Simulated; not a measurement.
# Ag2PrAl2, r2SCAN: a self-consistent calculation at fixed positions

Program: an electronic-structure code (development build), plane waves with its own PAW datasets. The cell is a known structure type with other elements put in, then strained and with its atoms displaced. It was generated, and needn't be a real material.

## Input

Lengths are in Å, energies in eV and positions fractional. Keys for the starting density, mixing and convergence are left out.

```yaml
crystal:
  lattice:
    - [0.017943, 4.365356, 0.039537]
    - [4.318866, 0.017943, -0.000662]
    - [2.169266, 2.140216, -5.566297]
  atoms:
    - { symbol: Ag, position: [0.391206, 0.370575, 0.249661] }
    - { symbol: Ag, position: [0.726496, 0.555481, 0.740613] }
    - { symbol: Pr, position: [0.974967, 0.067295, 0.001559] }
    - { symbol: Al, position: [0.750365, 0.263599, 0.515136] }
    - { symbol: Al, position: [0.213282, 0.76484, 0.454748] }
kpoints:
  mp_grid: { grid: [5, 5, 3], shift: [0.5, 0.0, 0.0] }
magnetization:
  spin_polarized: false
scf:
  occupations: { method: fermi_dirac }
  lower_state_search: standard
hamiltonian:
  pseudopotentials: { kind: paw }
  xc: r2scan
basis:
  ecutwfc: 500
```

## Result

- Free energy: -23235.5557 eV per cell, -4647.1111 eV per atom (its zero depends on the PAW datasets)
- Energy extrapolated to zero smearing: -23235.3704 eV per cell
- Valence electrons: 57
- k-points at the start of the run: 38
- Spin: not polarised

Electrons near each atom are the smooth valence density's integral over a sphere (radii in Å: Ag 1.40, Pr 1.40, Al 1.40). The spheres may overlap, only waves up to 11 Å⁻¹ are summed, and the values aren't ionic charges.

| Atom | Electrons |
|---|---|
| Ag 1 | 18.36 |
| Ag 2 | 18.54 |
| Pr 3 | 10.38 |
| Al 4 | 2.36 |
| Al 5 | 2.42 |

Long-wave Fourier components of the smooth valence density, as its integral over the cell times exp(-iG·r), in electrons:

| h k l | d, Å | Re | Im |
|---|---|---|---|
| 0 0 1 | 5.585 | 5.15 | -0.52 |
| 1 0 0 | 4.091 | -5.83 | 6.69 |
| 1 0 1 | 4.040 | -17.2 | 9.57 |
| 0 1 1 | 4.029 | -7.63 | -7.39 |
| 0 1 0 | 4.028 | -17.3 | -9.02 |
| 1 1 1 | 3.083 | 30.0 | -4.44 |
| 1 -1 0 | 3.057 | 22.3 | -10.0 |
| 1 0 -1 | 2.859 | 24.9 | -7.56 |
| 0 1 2 | 2.821 | 24.3 | 3.91 |
| 0 1 -1 | 2.819 | 18.0 | 0.80 |
| 1 0 2 | 2.808 | 17.7 | -3.19 |
| 0 0 2 | 2.792 | -18.3 | -1.46 |
| 1 1 0 | 2.713 | 3.64 | -1.03 |
| 1 -1 -1 | 2.697 | -4.58 | 9.39 |

This state isn't known to be the ground state.
